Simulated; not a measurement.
# Ge4Pt4SSe3, r2SCAN: a self-consistent calculation at fixed positions

Program: an electronic-structure code (development build), plane waves with its own PAW datasets. The cell is a crystal's, with a point defect. It was generated, and needn't be a real material.

## Input

Lengths are in Å, energies in eV and positions fractional. Keys for the starting density, mixing and convergence are left out.

```yaml
crystal:
  lattice:
    - [6.051318, -0.076696, 0.152432]
    - [-0.077422, 6.160901, -0.198263]
    - [0.15185, -0.195651, 5.928414]
  atoms:
    - { symbol: Ge, position: [0.391969, 0.142873, 0.606271] }
    - { symbol: Ge, position: [0.630225, 0.853594, 0.104832] }
    - { symbol: Ge, position: [0.117462, 0.148456, 0.115108] }
    - { symbol: Ge, position: [0.889694, 0.88083, 0.615026] }
    - { symbol: Pt, position: [0.017228, 0.764536, 0.995075] }
    - { symbol: Pt, position: [0.987068, 0.258822, 0.52219] }
    - { symbol: Pt, position: [0.498965, 0.766308, 0.521243] }
    - { symbol: Pt, position: [0.536668, 0.246226, 0.022384] }
    - { symbol: S, position: [0.621273, 0.378045, 0.379649] }
    - { symbol: Se, position: [0.399723, 0.641206, 0.87167] }
    - { symbol: Se, position: [0.889434, 0.368783, 0.854755] }
    - { symbol: Se, position: [0.113676, 0.649082, 0.381276] }
kpoints:
  mp_grid: { grid: [3, 3, 3], shift: [0.0, 0.0, 0.0] }
magnetization:
  spin_polarized: false
scf:
  occupations: { method: fermi_dirac, width: 0.0597 }
  lower_state_search: "off"
hamiltonian:
  pseudopotentials: { kind: paw }
  xc: r2scan
basis:
  ecutwfc: 500
```

## Result

- Free energy: -84703.3204 eV per cell, -7058.6100 eV per atom (its zero depends on the PAW datasets)
- Energy extrapolated to zero smearing: -84703.3144 eV per cell
- Valence electrons: 182
- k-points at the start of the run: 14
- Spin: not polarised

Electrons near each atom are the smooth valence density's integral over a sphere (radii in Å: Ge 1.40, Pt 1.40, S 1.32, Se 1.40). The spheres may overlap, only waves up to 11 Å⁻¹ are summed, and the values aren't ionic charges.

| Atom | Electrons |
|---|---|
| Ge 1 | 12.91 |
| Ge 2 | 13.07 |
| Ge 3 | 12.95 |
| Ge 4 | 13.12 |
| Pt 5 | 17.20 |
| Pt 6 | 17.45 |
| Pt 7 | 17.26 |
| Pt 8 | 17.16 |
| S 9 | 5.47 |
| Se 10 | 15.39 |
| Se 11 | 15.73 |
| Se 12 | 15.21 |

Long-wave Fourier components of the smooth valence density, as its integral over the cell times exp(-iG·r), in electrons:

| h k l | d, Å | Re | Im |
|---|---|---|---|
| 0 1 0 | 6.150 | 3.89 | 7.26 |
| 1 0 0 | 6.044 | 7.60 | -1.38 |
| 0 0 1 | 5.914 | 4.88 | 11.2 |
| 0 1 -1 | 4.406 | -6.73 | 1.48 |
| 1 -1 0 | 4.361 | -7.37 | 9.49 |
| 1 0 1 | 4.336 | -10.2 | 3.16 |
| 1 1 0 | 4.263 | -0.65 | -2.50 |
| 0 1 1 | 4.132 | -0.58 | -7.39 |
| 1 0 -1 | 4.126 | -0.28 | 8.05 |
| 1 -1 1 | 3.654 | -1.47 | -19.4 |
| 1 1 -1 | 3.474 | -0.14 | 5.82 |
| 1 1 1 | 3.442 | 16.6 | 18.0 |
| 1 -1 -1 | 3.381 | 6.19 | -14.1 |
| 0 2 0 | 3.075 | -57.1 | -2.32 |

This state isn't known to be the ground state.
